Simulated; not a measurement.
# NaF, r2SCAN: a self-consistent calculation at fixed positions

Program: an electronic-structure code (development build), plane waves with its own PAW datasets. The cell matches entry 9007457 of the Crystallography Open Database, at 0.994 times its volume per atom.

## Input

Lengths are in Å, energies in eV and positions fractional. Keys for the starting density, mixing and convergence are left out.

```yaml
crystal:
  lattice:
    - [0.0, 2.311986, 2.311986]
    - [2.311986, 0.0, 2.311986]
    - [2.311986, 2.311986, 0.0]
  atoms:
    - { symbol: Na, position: [0.0, 0.0, 0.0] }
    - { symbol: F, position: [0.5, 0.5, 0.5] }
kpoints:
  mp_grid: { grid: [7, 7, 7], shift: [0.0, 0.0, 0.0] }
magnetization:
  spin_polarized: false
scf:
  occupations: { method: fermi_dirac }
  lower_state_search: "off"
hamiltonian:
  pseudopotentials: { kind: paw }
  xc: r2scan
basis:
  ecutwfc: 500
```

## Result

- Free energy: -2301.3714 eV per cell, -1150.6857 eV per atom (its zero depends on the PAW datasets)
- Energy extrapolated to zero smearing: -2301.3714 eV per cell
- Valence electrons: 16
- k-points at the start of the run: 20
- Spin: not polarised

Electrons near each atom are the smooth valence density's integral over a sphere (radii in Å: Na 1.40, F 0.96). The spheres may overlap, only waves up to 11 Å⁻¹ are summed, and the values aren't ionic charges.

| Atom | Electrons |
|---|---|
| Na 1 | 8.45 |
| F 2 | 6.75 |

Long-wave Fourier components of the smooth valence density, as its integral over the cell times exp(-iG·r), in electrons:

| h k l | d, Å | Re | Im |
|---|---|---|---|
| 0 0 1 | 2.670 | 1.15 | 0.00 |
| 0 1 0 | 2.670 | 1.15 | 0.00 |
| 1 0 0 | 2.670 | 1.15 | 0.00 |
| 1 1 1 | 2.670 | 1.15 | 0.00 |
| 0 1 1 | 2.312 | 10.6 | 0.00 |
| 1 0 1 | 2.312 | 10.6 | 0.00 |
| 1 1 0 | 2.312 | 10.6 | 0.00 |
| 0 1 -1 | 1.635 | 7.48 | 0.00 |
| 1 0 -1 | 1.635 | 7.48 | 0.00 |
| 1 1 2 | 1.635 | 7.48 | 0.00 |
| 1 2 1 | 1.635 | 7.48 | 0.00 |
| 1 -1 0 | 1.635 | 7.48 | 0.00 |
| 2 1 1 | 1.635 | 7.48 | 0.00 |
| 0 1 2 | 1.394 | 1.32 | 0.00 |

This state isn't known to be the ground state.
